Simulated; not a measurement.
# Se3Ga2, r2SCAN: a self-consistent calculation at fixed positions

Program: an electronic-structure code (development build), plane waves with its own PAW datasets. The cell is a known structure type with other elements put in, then strained and with its atoms displaced. It was generated, and needn't be a real material.

## Input

Lengths are in Å, energies in eV and positions fractional. Keys for the starting density, mixing and convergence are left out.

```yaml
crystal:
  lattice:
    - [1.979482, 3.438528, 0.001867]
    - [-1.954579, 3.42415, -0.005137]
    - [-1.945926, 1.132018, 9.493284]
  atoms:
    - { symbol: Se, position: [0.420651, 0.162426, 0.202914] }
    - { symbol: Se, position: [0.567501, 0.825019, 0.813404] }
    - { symbol: Ga, position: [0.213975, 0.524068, 0.658284] }
    - { symbol: Ga, position: [0.768031, 0.399134, 0.325013] }
    - { symbol: Se, position: [0.020001, 0.986827, 0.987913] }
kpoints:
  mp_grid: { grid: [5, 5, 2], shift: [0.5, 0.0, 0.0] }
magnetization:
  spin_polarized: false
scf:
  occupations: { method: fermi_dirac }
  lower_state_search: "off"
hamiltonian:
  pseudopotentials: { kind: paw }
  xc: r2scan
basis:
  ecutwfc: 500
```

## Result

- Free energy: -24014.0231 eV per cell, -4802.8046 eV per atom (its zero depends on the PAW datasets)
- Energy extrapolated to zero smearing: -24013.9610 eV per cell
- Valence electrons: 74
- k-points at the start of the run: 26
- Spin: not polarised

Electrons near each atom are the smooth valence density's integral over a sphere (radii in Å: Se 1.40, Ga 1.40). The spheres may overlap, only waves up to 11 Å⁻¹ are summed, and the values aren't ionic charges.

| Atom | Electrons |
|---|---|
| Se 1 | 14.99 |
| Se 2 | 14.91 |
| Ga 3 | 11.67 |
| Ga 4 | 11.79 |
| Se 5 | 14.75 |

Long-wave Fourier components of the smooth valence density, as the integral over the cell of the density times exp(-iG·r), in electrons:

| h k l | d, Å | Re | Im |
|---|---|---|---|
| 0 0 1 | 9.497 | 13.3 | -0.03 |
| 0 0 2 | 4.749 | -18.1 | 2.99 |
| 1 1 0 | 3.407 | -3.58 | -0.71 |
| 1 0 0 | 3.400 | -6.07 | -2.06 |
| 0 1 1 | 3.377 | -1.44 | 2.72 |
| 1 1 1 | 3.335 | 0.23 | -5.64 |
| 1 0 -1 | 3.327 | -3.90 | -2.20 |
| 0 1 0 | 3.312 | 5.72 | -2.81 |
| 0 0 3 | 3.166 | 10.2 | 8.36 |
| 1 1 -1 | 3.092 | 6.24 | -0.33 |
| 1 0 1 | 3.089 | 9.06 | 1.20 |
| 0 1 2 | 3.066 | 3.82 | 8.75 |
| 1 1 2 | 2.938 | 44.1 | 5.74 |
| 1 0 -2 | 2.931 | 44.7 | -0.67 |

This state isn't known to be the ground state.
